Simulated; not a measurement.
# KNi4P3, a composed functional: a self-consistent calculation at fixed positions

Program: an electronic-structure code (development build), plane waves with its own PAW datasets. The cell is a known structure type with other elements put in, at an estimated volume. It was generated, and needn't be a real material.

## Input

Lengths are in Å, energies in eV and positions fractional. Keys for the starting density, mixing and convergence are left out.

```yaml
crystal:
  lattice:
    - [3.9154062, 0.0, 0.0]
    - [-1.9577031, 3.39084194, 0.0]
    - [0.0, -2.26055794, 11.02851586]
  atoms:
    - { symbol: K, position: [0.5, 0.0, 0.5] }
    - { symbol: Ni, position: [0.30324, 0.60648, 0.90972] }
    - { symbol: Ni, position: [0.69676, 0.39352, 0.09028] }
    - { symbol: Ni, position: [0.08656, 0.17312, 0.25968] }
    - { symbol: Ni, position: [0.91344, 0.82688, 0.74032] }
    - { symbol: P, position: [0.23407, 0.46814, 0.70221] }
    - { symbol: P, position: [0.76593, 0.53186, 0.29779] }
    - { symbol: P, position: [0.0, 0.0, 0.0] }
kpoints:
  mp_grid: { grid: [5, 5, 2], shift: [0.0, 0.5, 0.5] }
magnetization:
  spin_polarized: false
scf:
  occupations: { method: fermi_dirac }
  lower_state_search: "off"
hamiltonian:
  pseudopotentials: { kind: paw }
  xc: { exchange: r2scan, correlation: pbe }
basis:
  ecutwfc: 500
```

## Result

- Free energy: -27200.1817 eV per cell, -3400.0227 eV per atom (its zero depends on the PAW datasets)
- Energy extrapolated to zero smearing: -27200.0594 eV per cell
- Valence electrons: 96
- k-points at the start of the run: 15
- Spin: not polarised

Electrons near each atom are the smooth valence density's integral over a sphere (radii in Å: K 1.40, Ni 1.38, P 1.39). The spheres may overlap, only waves up to 11 Å⁻¹ are summed, and the values aren't ionic charges.

| Atom | Electrons |
|---|---|
| K 1 | 7.92 |
| Ni 2 | 17.50 |
| Ni 3 | 17.50 |
| Ni 4 | 17.58 |
| Ni 5 | 17.58 |
| P 6 | 4.66 |
| P 7 | 4.66 |
| P 8 | 4.53 |

Long-wave Fourier components of the smooth valence density, as its integral over the cell times exp(-iG·r), in electrons:

| h k l | d, Å | Re | Im |
|---|---|---|---|
| 0 0 1 | 11.028 | 20.9 | 0.00 |
| 0 0 2 | 5.514 | -14.0 | 0.00 |
| 0 0 3 | 3.676 | 2.20 | 0.00 |
| 1 0 0 | 3.373 | 12.1 | 0.00 |
| 1 -1 0 | 3.373 | 12.1 | 0.00 |
| 0 1 -1 | 3.373 | 12.1 | 0.00 |
| 0 1 0 | 3.322 | -5.73 | 0.00 |
| 1 0 -1 | 3.322 | -5.73 | 0.00 |
| 1 -1 1 | 3.322 | -5.73 | 0.00 |
| 0 1 -2 | 3.137 | 1.29 | 0.00 |
| 1 0 1 | 3.137 | 1.29 | 0.00 |
| 1 -1 -1 | 3.137 | 1.29 | 0.00 |
| 0 1 1 | 3.018 | -53.6 | 0.00 |
| 1 0 -2 | 3.018 | -53.6 | 0.00 |

This state isn't known to be the ground state.
